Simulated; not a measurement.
# O6Ge2Cu2, PBEsol with spin-orbit coupling: a self-consistent calculation at fixed positions

Program: an electronic-structure code (development build), plane waves with its own PAW datasets. The cell is strained, with displaced atoms. It was generated, and needn't be a real material.

## Input

Lengths are in Å, energies in eV and positions fractional. Keys for the starting density, mixing and convergence are left out.

```yaml
crystal:
  lattice:
    - [4.693927, 0.05472, 0.046419]
    - [0.096901, 8.258785, -0.096003]
    - [0.028335, -0.033093, 2.762652]
  atoms:
    - { symbol: O, position: [0.789004, 0.159533, 0.548894] }
    - { symbol: O, position: [0.21844, 0.629863, 0.463591] }
    - { symbol: O, position: [0.295636, 0.009954, 0.041715] }
    - { symbol: O, position: [0.708079, 0.478408, 0.036618] }
    - { symbol: Ge, position: [0.081869, 0.001892, 0.474042] }
    - { symbol: Ge, position: [0.932998, 0.510641, 0.46757] }
    - { symbol: Cu, position: [0.475356, 0.243432, 0.01178] }
    - { symbol: Cu, position: [0.503199, 0.74539, 0.985233] }
    - { symbol: O, position: [0.818575, 0.848429, 0.505272] }
    - { symbol: O, position: [0.182445, 0.349346, 0.51388] }
kpoints:
  mp_grid: { grid: [4, 2, 6], shift: [0.0, 0.5, 0.0] }
magnetization:
  noncollinear: true
  spin_orbit: true
scf:
  occupations: { method: fermi_dirac }
hamiltonian:
  pseudopotentials: { kind: paw_fr }
  xc: pbesol
basis:
  ecutwfc: 420
```

## Result

- Free energy: -25040.9794 eV per cell, -2504.0979 eV per atom (its zero depends on the PAW datasets)
- Energy extrapolated to zero smearing: -25040.8532 eV per cell
- Valence electrons: 102
- k-points at the start of the run: 24
- Spin: spinor wavefunctions, with every site's spin moment under 0.01 μB

Electrons near each atom are the smooth valence density's integral over a sphere (radii in Å: O 0.95, Ge 1.40, Cu 1.40). The spheres may overlap, only waves up to 11 Å⁻¹ are summed, and the values aren't ionic charges.

| Atom | Electrons |
|---|---|
| O 1 | 5.56 |
| O 2 | 5.70 |
| O 3 | 5.96 |
| O 4 | 5.84 |
| Ge 5 | 15.22 |
| Ge 6 | 15.40 |
| Cu 7 | 18.59 |
| Cu 8 | 18.37 |
| O 9 | 5.60 |
| O 10 | 5.64 |

Long-wave Fourier components of the smooth valence density, as the integral over the cell of the density times exp(-iG·r), in electrons:

| h k l | d, Å | Re | Im |
|---|---|---|---|
| 0 1 0 | 8.255 | -0.61 | -1.06 |
| 1 0 0 | 4.692 | -8.82 | -3.18 |
| 0 2 0 | 4.128 | -6.29 | -3.29 |
| 1 1 0 | 4.122 | -3.31 | -7.66 |
| 1 -1 0 | 4.038 | 1.77 | -8.25 |
| 1 2 0 | 3.136 | 40.2 | 1.65 |
| 1 -2 0 | 3.063 | 43.7 | -2.77 |
| 0 0 1 | 2.762 | 1.79 | -4.32 |
| 0 3 0 | 2.752 | -1.01 | 1.04 |
| 0 1 -1 | 2.638 | 1.23 | -2.20 |
| 0 1 1 | 2.600 | 0.23 | 0.37 |
| 1 0 1 | 2.402 | -48.9 | -3.03 |
| 1 3 0 | 2.399 | 2.79 | -24.4 |
| 1 0 -1 | 2.359 | -44.4 | 1.31 |

A later search on this cell and these settings reached a lower state, so the state above isn't the ground state.
